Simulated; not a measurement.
# Th4Se8, a composed functional: a self-consistent calculation at fixed positions

Program: an electronic-structure code (development build), plane waves with its own PAW datasets. The cell is a known structure type with other elements put in, at an estimated volume. It was generated, and needn't be a real material.

## Input

Lengths are in Å, energies in eV and positions fractional. Keys for the starting density, mixing and convergence are left out.

```yaml
crystal:
  lattice:
    - [7.624026, 0.0, 0.0]
    - [0.0, 4.482932, 0.0]
    - [0.0, 0.0, 9.038253]
  atoms:
    - { symbol: Th, position: [0.24745, 0.25, 0.11982] }
    - { symbol: Th, position: [0.25255, 0.75, 0.61982] }
    - { symbol: Th, position: [0.74745, 0.25, 0.38018] }
    - { symbol: Th, position: [0.75255, 0.75, 0.88018] }
    - { symbol: Se, position: [0.8597, 0.25, 0.0698] }
    - { symbol: Se, position: [0.6403, 0.75, 0.5698] }
    - { symbol: Se, position: [0.3597, 0.25, 0.4302] }
    - { symbol: Se, position: [0.1403, 0.75, 0.9302] }
    - { symbol: Se, position: [0.9703, 0.25, 0.6662] }
    - { symbol: Se, position: [0.5297, 0.75, 0.1662] }
    - { symbol: Se, position: [0.4703, 0.25, 0.8338] }
    - { symbol: Se, position: [0.0297, 0.75, 0.3338] }
kpoints:
  mp_grid: { grid: [3, 4, 2], shift: [0.5, 0.5, 0.5] }
magnetization:
  spin_polarized: false
scf:
  occupations: { method: fermi_dirac }
  lower_state_search: "off"
hamiltonian:
  pseudopotentials: { kind: paw }
  xc:
    exchange: { pbe: { weight: 1.0, kappa: 0.985, mu: 0.2573 } }
    correlation: pbe
basis:
  ecutwfc: 420
```

## Result

- Free energy: -97212.7155 eV per cell, -8101.0596 eV per atom (its zero depends on the PAW datasets)
- Energy extrapolated to zero smearing: -97212.7145 eV per cell
- Valence electrons: 176
- k-points at the start of the run: 4
- Spin: not polarised

Electrons near each atom are the smooth valence density's integral over a sphere (radii in Å: Th 1.40, Se 1.40). The spheres may overlap, only waves up to 11 Å⁻¹ are summed, and the values aren't ionic charges.

| Atom | Electrons |
|---|---|
| Th 1 | 8.47 |
| Th 2 | 8.47 |
| Th 3 | 8.47 |
| Th 4 | 8.47 |
| Se 5 | 15.24 |
| Se 6 | 15.24 |
| Se 7 | 15.24 |
| Se 8 | 15.24 |
| Se 9 | 15.07 |
| Se 10 | 15.07 |
| Se 11 | 15.07 |
| Se 12 | 15.07 |

Long-wave Fourier components of the smooth valence density, as its integral over the cell times exp(-iG·r), in electrons:

| h k l | d, Å | Re | Im |
|---|---|---|---|
| 1 0 1 | 5.828 | 5.10 | 0.00 |
| 1 0 -1 | 5.828 | 5.10 | 0.00 |
| 0 0 2 | 4.519 | 9.70 | 0.00 |
| 0 1 1 | 4.016 | 6.05 | 0.00 |
| 0 1 -1 | 4.016 | -6.05 | 0.00 |
| 1 0 2 | 3.888 | 15.0 | 0.00 |
| 1 0 -2 | 3.888 | -15.0 | 0.00 |
| 2 0 0 | 3.812 | 14.4 | 0.00 |
| 1 1 1 | 3.553 | 14.4 | 0.00 |
| 1 1 -1 | 3.553 | 14.4 | 0.00 |
| 1 -1 1 | 3.553 | -14.4 | 0.00 |
| 1 -1 -1 | 3.553 | -14.4 | 0.00 |
| 2 0 1 | 3.512 | 4.55 | 0.00 |
| 2 0 -1 | 3.512 | -4.55 | 0.00 |

This state isn't known to be the ground state.
